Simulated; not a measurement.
# Ba2HfReO6, r2SCAN: a self-consistent calculation at fixed positions

Program: an electronic-structure code (development build), plane waves with its own PAW datasets. The cell is a known structure type with other elements put in, at an estimated volume. It was generated, and needn't be a real material.

## Input

Lengths are in Å, energies in eV and positions fractional. Keys for the starting density, mixing and convergence are left out.

```yaml
crystal:
  lattice:
    - [0.0, 4.087832, 4.087832]
    - [4.087832, 0.0, 4.087832]
    - [4.087832, 4.087832, 0.0]
  atoms:
    - { symbol: Ba, position: [0.25, 0.25, 0.25] }
    - { symbol: Ba, position: [0.75, 0.75, 0.75] }
    - { symbol: Hf, position: [0.5, 0.5, 0.5] }
    - { symbol: Re, position: [0.0, 0.0, 0.0] }
    - { symbol: O, position: [0.75, 0.25, 0.25] }
    - { symbol: O, position: [0.25, 0.75, 0.25] }
    - { symbol: O, position: [0.25, 0.75, 0.75] }
    - { symbol: O, position: [0.75, 0.25, 0.75] }
    - { symbol: O, position: [0.25, 0.25, 0.75] }
    - { symbol: O, position: [0.75, 0.75, 0.25] }
kpoints:
  mp_grid: { grid: [4, 4, 4], shift: [0.0, 0.0, 0.0] }
magnetization:
  spin_polarized: false
scf:
  occupations: { method: fermi_dirac, width: 0.0588 }
  lower_state_search: "off"
hamiltonian:
  pseudopotentials: { kind: paw }
  xc: r2scan
basis:
  ecutwfc: 500
```

## Result

- Free energy: -41967.5470 eV per cell, -4196.7547 eV per atom (its zero depends on the PAW datasets)
- Energy extrapolated to zero smearing: -41967.5055 eV per cell
- Valence electrons: 97
- k-points at the start of the run: 8
- Spin: not polarised

Electrons near each atom are the smooth valence density's integral over a sphere (radii in Å: Ba 1.40, Hf 1.40, Re 1.40, O 0.95). The spheres may overlap, only waves up to 11 Å⁻¹ are summed, and the values aren't ionic charges.

| Atom | Electrons |
|---|---|
| Ba 1 | 7.41 |
| Ba 2 | 7.41 |
| Hf 3 | 24.69 |
| Re 4 | 13.93 |
| O 5 | 5.78 |
| O 6 | 5.78 |
| O 7 | 5.78 |
| O 8 | 5.78 |
| O 9 | 5.78 |
| O 10 | 5.78 |

Long-wave Fourier components of the smooth valence density, as its integral over the cell times exp(-iG·r), in electrons:

| h k l | d, Å | Re | Im |
|---|---|---|---|
| 0 0 1 | 4.720 | -10.2 | 0.00 |
| 0 1 0 | 4.720 | -10.2 | 0.00 |
| 1 0 0 | 4.720 | -10.2 | 0.00 |
| 1 1 1 | 4.720 | -10.2 | 0.00 |
| 0 1 1 | 4.088 | 30.5 | 0.00 |
| 1 0 1 | 4.088 | 30.5 | 0.00 |
| 1 1 0 | 4.088 | 30.5 | 0.00 |
| 0 1 -1 | 2.890 | 22.2 | 0.00 |
| 1 0 -1 | 2.890 | 22.2 | 0.00 |
| 1 1 2 | 2.890 | 22.2 | 0.00 |
| 1 2 1 | 2.890 | 22.2 | 0.00 |
| 1 -1 0 | 2.890 | 22.2 | 0.00 |
| 2 1 1 | 2.890 | 22.2 | 0.00 |
| 0 1 2 | 2.465 | -8.61 | 0.00 |

This state isn't known to be the ground state.
